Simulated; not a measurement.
# MnI2, HSE06: a self-consistent calculation at fixed positions

Program: an electronic-structure code (development build), plane waves with its own PAW datasets. The cell is strained, with displaced atoms. It was generated, and needn't be a real material.

## Input

Lengths are in Å, energies in eV and positions fractional. Keys for the starting density, mixing and convergence are left out.

```yaml
crystal:
  lattice:
    - [4.158419, 0.002925, 0.001167]
    - [-2.076677, 3.609121, 0.001598]
    - [0.001913, 0.00413, 6.813782]
  atoms:
    - { symbol: Mn, position: [0.062335, 0.028262, 0.000991], spin: 4.5 }
    - { symbol: I, position: [0.313487, 0.631512, 0.206747] }
    - { symbol: I, position: [0.659887, 0.369628, 0.750426] }
kpoints:
  mp_grid: { grid: [3, 3, 2], shift: [0, 0, 0] }
magnetization:
  spin_polarized: true
scf:
  occupations: { method: cold, width: 0.0133 }
hamiltonian:
  pseudopotentials: { kind: paw }
  xc: hse06
basis:
  ecutwfc: 420
```

## Result

The hybrid ran on the mesh above. Its free energy and density were then corrected to a 5×5×3 mesh, by adding the change that a PBE run showed between the two meshes.

- Free energy: -18935.6128 eV per cell, -6311.8709 eV per atom (its zero depends on the PAW datasets)
- Valence electrons: 49
- k-points at the start of the run: 10
- Spin: collinear
- Total spin moment of the cell: about 5.0 μB

Electrons near each atom are the smooth valence density's integral over a sphere (radii in Å: Mn 1.40, I 1.40). The spheres may overlap, only waves up to 11 Å⁻¹ are summed, and the values aren't ionic charges. The spin moments are the program's own, from other spheres that don't overlap.

| Atom | Electrons | Spin moment, μB |
|---|---|---|
| Mn 1 | 13.87 | 4.46 |
| I 2 | 15.21 | 0.06 |
| I 3 | 15.15 | 0.07 |

Long-wave Fourier components of the smooth valence density, as its integral over the cell times exp(-iG·r), in electrons:

| h k l | d, Å | Re | Im |
|---|---|---|---|
| 0 0 1 | 6.814 | 17.7 | 0.53 |
| 0 1 0 | 3.611 | -4.79 | -1.95 |
| 1 0 0 | 3.606 | -0.36 | -5.23 |
| 1 -1 0 | 3.601 | 3.28 | -3.07 |
| 0 0 2 | 3.407 | -9.72 | -5.86 |
| 0 1 1 | 3.192 | 23.8 | -0.19 |
| 0 1 -1 | 3.189 | -6.87 | 0.57 |
| 1 0 1 | 3.188 | -9.80 | -8.53 |
| 1 0 -1 | 3.186 | 27.1 | -4.88 |
| 1 -1 -1 | 3.184 | -10.4 | -1.23 |
| 1 -1 1 | 3.184 | 28.8 | 1.81 |
| 0 1 2 | 2.479 | 22.8 | 2.00 |
| 1 0 2 | 2.478 | 11.5 | -2.45 |
| 0 1 -2 | 2.476 | 16.3 | -3.55 |

This state isn't known to be the ground state.
